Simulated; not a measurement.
# Na2O8Pt6, BLYP: a self-consistent calculation at fixed positions

Program: an electronic-structure code (development build), plane waves with its own PAW datasets. The cell is strained, with displaced atoms. It was generated, and needn't be a real material.

## Input

Lengths are in Å, energies in eV and positions fractional. Keys for the starting density, mixing and convergence are left out.

```yaml
crystal:
  lattice:
    - [5.853989, 0.142124, -0.016776]
    - [0.142124, 6.070665, 0.090561]
    - [-0.016776, 0.090561, 5.626703]
  atoms:
    - { symbol: Na, position: [0.007025, 0.015249, 0.004405] }
    - { symbol: Na, position: [0.502426, 0.509382, 0.502578] }
    - { symbol: O, position: [0.248839, 0.24447, 0.24942] }
    - { symbol: O, position: [0.248524, 0.744554, 0.766122] }
    - { symbol: O, position: [0.75215, 0.747725, 0.264073] }
    - { symbol: O, position: [0.749561, 0.241176, 0.761747] }
    - { symbol: O, position: [0.760383, 0.749982, 0.750657] }
    - { symbol: O, position: [0.736598, 0.250838, 0.252009] }
    - { symbol: O, position: [0.246826, 0.24988, 0.76171] }
    - { symbol: O, position: [0.252611, 0.741736, 0.217065] }
    - { symbol: Pt, position: [0.254736, 0.996007, 0.507141] }
    - { symbol: Pt, position: [0.513462, 0.746522, 0.001797] }
    - { symbol: Pt, position: [0.749504, 0.995839, 0.508054] }
    - { symbol: Pt, position: [0.493182, 0.251598, 0.987322] }
    - { symbol: Pt, position: [0.005341, 0.494733, 0.739471] }
    - { symbol: Pt, position: [0.001811, 0.498856, 0.236656] }
kpoints:
  mp_grid: { grid: [3, 3, 3], shift: [0.0, 0.0, 0.5] }
magnetization:
  spin_polarized: false
scf:
  occupations: { method: fermi_dirac }
  lower_state_search: "off"
hamiltonian:
  pseudopotentials: { kind: paw }
  xc: blyp
basis:
  ecutwfc: 420
```

## Result

- Free energy: -82820.5863 eV per cell, -5176.2866 eV per atom (its zero depends on the PAW datasets)
- Energy extrapolated to zero smearing: -82820.4964 eV per cell
- Valence electrons: 174
- k-points at the start of the run: 14
- Spin: not polarised

Electrons near each atom are the smooth valence density's integral over a sphere (radii in Å: Na 1.40, O 0.95, Pt 1.40). The spheres may overlap, only waves up to 11 Å⁻¹ are summed, and the values aren't ionic charges.

| Atom | Electrons |
|---|---|
| Na 1 | 8.41 |
| Na 2 | 8.36 |
| O 3 | 5.68 |
| O 4 | 5.65 |
| O 5 | 5.69 |
| O 6 | 5.67 |
| O 7 | 5.72 |
| O 8 | 5.64 |
| O 9 | 5.75 |
| O 10 | 5.64 |
| Pt 11 | 16.90 |
| Pt 12 | 17.23 |
| Pt 13 | 17.08 |
| Pt 14 | 17.30 |
| Pt 15 | 17.00 |
| Pt 16 | 16.94 |

Long-wave Fourier components of the smooth valence density, as its integral over the cell times exp(-iG·r), in electrons:

| h k l | d, Å | Re | Im |
|---|---|---|---|
| 0 1 0 | 6.063 | -0.56 | -0.13 |
| 1 0 0 | 5.849 | -0.38 | -0.31 |
| 0 0 1 | 5.625 | 2.22 | 2.46 |
| 1 1 0 | 4.314 | -14.3 | -0.45 |
| 0 1 1 | 4.189 | -11.6 | -0.09 |
| 1 -1 0 | 4.112 | -10.3 | 1.55 |
| 1 0 -1 | 4.068 | -11.4 | -1.56 |
| 0 1 -1 | 4.061 | -13.9 | -2.58 |
| 1 0 1 | 4.040 | -10.7 | -2.29 |
| 1 1 1 | 3.452 | -0.68 | -0.48 |
| 1 1 -1 | 3.395 | 2.28 | -0.32 |
| 1 -1 -1 | 3.362 | 0.38 | 0.26 |
| 1 -1 1 | 3.279 | 0.20 | -0.02 |
| 0 2 0 | 3.032 | -0.10 | -1.96 |

This state isn't known to be the ground state.
